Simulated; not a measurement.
# LaBi2O4I, PBE: a self-consistent calculation at fixed positions

Program: an electronic-structure code (development build), plane waves with its own PAW datasets. The cell is disordered. It was generated, and needn't be a real material.

## Input

Lengths are in Å, energies in eV and positions fractional. Keys for the starting density, mixing and convergence are left out.

```yaml
crystal:
  lattice:
    - [6.143313, 0.51779, 0.635156]
    - [-0.453851, 5.484751, 0.780097]
    - [-0.618474, -1.875796, 4.267276]
  atoms:
    - { symbol: La, position: [0.856384, 0.434859, 0.629873] }
    - { symbol: Bi, position: [0.551874, 0.952609, 0.689208] }
    - { symbol: Bi, position: [0.186864, 0.165611, 0.056176] }
    - { symbol: O, position: [0.26221, 0.646127, 0.472801] }
    - { symbol: O, position: [0.469078, 0.630293, 0.945446] }
    - { symbol: O, position: [0.386901, 0.343006, 0.543586] }
    - { symbol: O, position: [0.559033, 0.100862, 0.23642] }
    - { symbol: I, position: [0.889547, 0.854968, 0.260306] }
kpoints:
  mp_grid: { grid: [3, 4, 4], shift: [0.5, 0.5, 0.5] }
magnetization:
  spin_polarized: false
scf:
  occupations: { method: fermi_dirac }
  lower_state_search: "off"
hamiltonian:
  pseudopotentials: { kind: paw }
  xc: pbe
basis:
  ecutwfc: 420
```

## Result

- Free energy: -40815.9043 eV per cell, -5101.9880 eV per atom (its zero depends on the PAW datasets)
- Energy extrapolated to zero smearing: -40815.8121 eV per cell
- Valence electrons: 82
- k-points at the start of the run: 24
- Spin: not polarised

Electrons near each atom are the smooth valence density's integral over a sphere (radii in Å: La 1.40, Bi 1.40, O 0.95, I 1.40). The spheres may overlap, only waves up to 11 Å⁻¹ are summed, and the values aren't ionic charges.

| Atom | Electrons |
|---|---|
| La 1 | 8.15 |
| Bi 2 | 12.73 |
| Bi 3 | 12.74 |
| O 4 | 5.35 |
| O 5 | 5.35 |
| O 6 | 5.34 |
| O 7 | 5.51 |
| I 8 | 15.16 |

Long-wave Fourier components of the smooth valence density, as the integral over the cell of the density times exp(-iG·r), in electrons:

| h k l | d, Å | Re | Im |
|---|---|---|---|
| 1 0 0 | 6.182 | -6.15 | -0.06 |
| 0 1 0 | 5.374 | 13.2 | 2.02 |
| 0 0 1 | 4.535 | -3.95 | -4.95 |
| 1 -1 0 | 4.060 | 7.53 | 4.20 |
| 1 1 0 | 4.051 | -13.0 | 7.93 |
| 0 1 -1 | 4.006 | 3.88 | 4.80 |
| 1 0 -1 | 3.783 | 2.16 | 8.67 |
| 1 0 1 | 3.542 | 3.56 | -19.0 |
| 1 1 -1 | 3.457 | -16.8 | -9.75 |
| 1 -1 1 | 3.275 | 6.36 | -15.1 |
| 0 1 1 | 3.098 | 8.16 | -12.0 |
| 2 0 0 | 3.091 | 5.40 | 7.26 |
| 1 -1 -1 | 2.825 | 18.1 | 13.5 |
| 1 1 1 | 2.718 | 12.4 | -14.8 |

This state isn't known to be the ground state.
